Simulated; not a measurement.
# Se2ErRb, r2SCAN: a self-consistent calculation at fixed positions

Program: an electronic-structure code (development build), plane waves with its own PAW datasets. The cell is strained, with displaced atoms. It was generated, and needn't be a real material.

## Input

Lengths are in Å, energies in eV and positions fractional. Keys for the starting density, mixing and convergence are left out.

```yaml
crystal:
  lattice:
    - [4.179667, 0.048748, -0.019032]
    - [-2.047616, 3.603478, -0.029723]
    - [-0.064149, -2.50428, 8.187538]
  atoms:
    - { symbol: Se, position: [0.194226, 0.460892, 0.696092] }
    - { symbol: Se, position: [0.767766, 0.503984, 0.331648] }
    - { symbol: Er, position: [0.490943, 0.978376, 0.476406] }
    - { symbol: Rb, position: [0.042728, 0.036218, 0.005376] }
kpoints:
  mp_grid: { grid: [5, 5, 3], shift: [0.0, 0.0, 0.5] }
magnetization:
  spin_polarized: false
scf:
  occupations: { method: fermi_dirac }
  lower_state_search: standard
hamiltonian:
  pseudopotentials: { kind: paw }
  xc: r2scan
basis:
  ecutwfc: 500
```

## Result

- Free energy: -26337.7260 eV per cell, -6584.4315 eV per atom (its zero depends on the PAW datasets)
- Energy extrapolated to zero smearing: -26337.5407 eV per cell
- Valence electrons: 63
- k-points at the start of the run: 38
- Spin: not polarised

Electrons near each atom are the smooth valence density's integral over a sphere (radii in Å: Se 1.40, Er 1.40, Rb 1.40). The spheres may overlap, only waves up to 11 Å⁻¹ are summed, and the values aren't ionic charges.

| Atom | Electrons |
|---|---|
| Se 1 | 15.03 |
| Se 2 | 15.27 |
| Er 3 | 19.96 |
| Rb 4 | 7.46 |

Long-wave Fourier components of the smooth valence density, as its integral over the cell times exp(-iG·r), in electrons:

| h k l | d, Å | Re | Im |
|---|---|---|---|
| 0 0 1 | 8.160 | -24.9 | -2.12 |
| 0 0 2 | 4.080 | 4.99 | 7.56 |
| 1 0 0 | 3.608 | -5.52 | -1.56 |
| 0 1 -1 | 3.598 | -4.12 | 0.56 |
| 1 -1 0 | 3.546 | -13.1 | 0.99 |
| 1 0 -1 | 3.522 | -2.49 | -7.48 |
| 0 1 0 | 3.457 | -3.16 | -1.61 |
| 1 -1 1 | 3.443 | -0.07 | 2.35 |
| 0 1 -2 | 3.149 | 35.5 | 1.74 |
| 1 0 1 | 3.115 | 36.5 | 2.26 |
| 1 -1 -1 | 3.089 | 39.7 | -1.31 |
| 1 0 -2 | 2.956 | 2.13 | 6.23 |
| 1 -1 2 | 2.897 | 7.23 | -6.35 |
| 0 1 1 | 2.885 | 1.58 | -4.70 |

This state isn't known to be the ground state.
